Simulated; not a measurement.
# KI3CoTl2Na2, PBE: a self-consistent calculation at fixed positions

Program: an electronic-structure code (development build), plane waves with its own PAW datasets. The cell is a stack of two films. It was generated, and needn't be a real material.

## Input

Lengths are in Å, energies in eV and positions fractional. Keys for the starting density, mixing and convergence are left out.

```yaml
crystal:
  lattice:
    - [5.200079, 0.005712, -0.027949]
    - [-0.005712, -5.283986, -0.014777]
    - [-0.051776, 0.027375, 9.524066]
  atoms:
    - { symbol: K, position: [0.961077, 0.605011, 0.404376] }
    - { symbol: I, position: [0.969546, 0.111765, 0.165886] }
    - { symbol: I, position: [0.465818, 0.5666, 0.132441] }
    - { symbol: I, position: [0.423295, 0.105108, 0.389903] }
    - { symbol: Co, position: [0.451551, 0.078945, 0.135103], spin: 3.0 }
    - { symbol: Tl, position: [0.646724, 0.461518, 0.687096] }
    - { symbol: Tl, position: [0.125417, 0.446188, 0.878298] }
    - { symbol: Na, position: [0.137165, 0.901751, 0.682154] }
    - { symbol: Na, position: [0.641575, 0.947284, 0.852413] }
kpoints:
  mp_grid: { grid: [4, 4, 2], shift: [0.5, 0.5, 0.0] }
magnetization:
  spin_polarized: true
scf:
  occupations: { method: cold, width: 0.1069 }
hamiltonian:
  pseudopotentials: { kind: paw }
  xc: pbe
basis:
  ecutwfc: 420
```

## Result

- Free energy: -55064.3876 eV per cell, -6118.2653 eV per atom (its zero depends on the PAW datasets)
- Energy extrapolated to zero smearing: -55064.3890 eV per cell
- Valence electrons: 121
- k-points at the start of the run: 16
- Spin: collinear
- Total spin moment of the cell: about 1.4 μB

Electrons near each atom are the smooth valence density's integral over a sphere (radii in Å: K 1.40, I 1.40, Co 1.39, Tl 1.40, Na 1.40). The spheres may overlap, only waves up to 11 Å⁻¹ are summed, and the values aren't ionic charges. The spin moments are the program's own, from other spheres that don't overlap.

| Atom | Electrons | Spin moment, μB |
|---|---|---|
| K 1 | 7.84 | 0.00 |
| I 2 | 15.20 | 0.01 |
| I 3 | 15.19 | 0.02 |
| I 4 | 15.20 | 0.02 |
| Co 5 | 16.64 | 1.32 |
| Tl 6 | 11.28 | 0.00 |
| Tl 7 | 11.26 | -0.01 |
| Na 8 | 8.27 | 0.00 |
| Na 9 | 8.30 | 0.00 |

Long-wave Fourier components of the smooth valence density, as its integral over the cell times exp(-iG·r), in electrons:

| h k l | d, Å | Re | Im |
|---|---|---|---|
| 0 0 1 | 9.524 | 16.2 | -18.7 |
| 0 1 0 | 5.284 | 10.9 | -13.8 |
| 1 0 0 | 5.200 | -18.8 | -8.55 |
| 0 0 2 | 4.762 | -18.6 | -15.9 |
| 0 1 -1 | 4.632 | 13.7 | 12.8 |
| 0 1 1 | 4.609 | -12.7 | -21.0 |
| 1 0 -1 | 4.585 | 2.69 | -14.8 |
| 1 0 1 | 4.543 | -13.5 | 10.6 |
| 1 -1 0 | 3.710 | -3.35 | -9.61 |
| 1 1 0 | 3.702 | -8.89 | -0.67 |
| 0 1 -2 | 3.547 | -2.83 | 6.11 |
| 1 0 -2 | 3.531 | -1.38 | -14.3 |
| 0 1 2 | 3.527 | -7.47 | -2.36 |
| 1 0 2 | 3.493 | -0.54 | 7.14 |

This state isn't known to be the ground state.
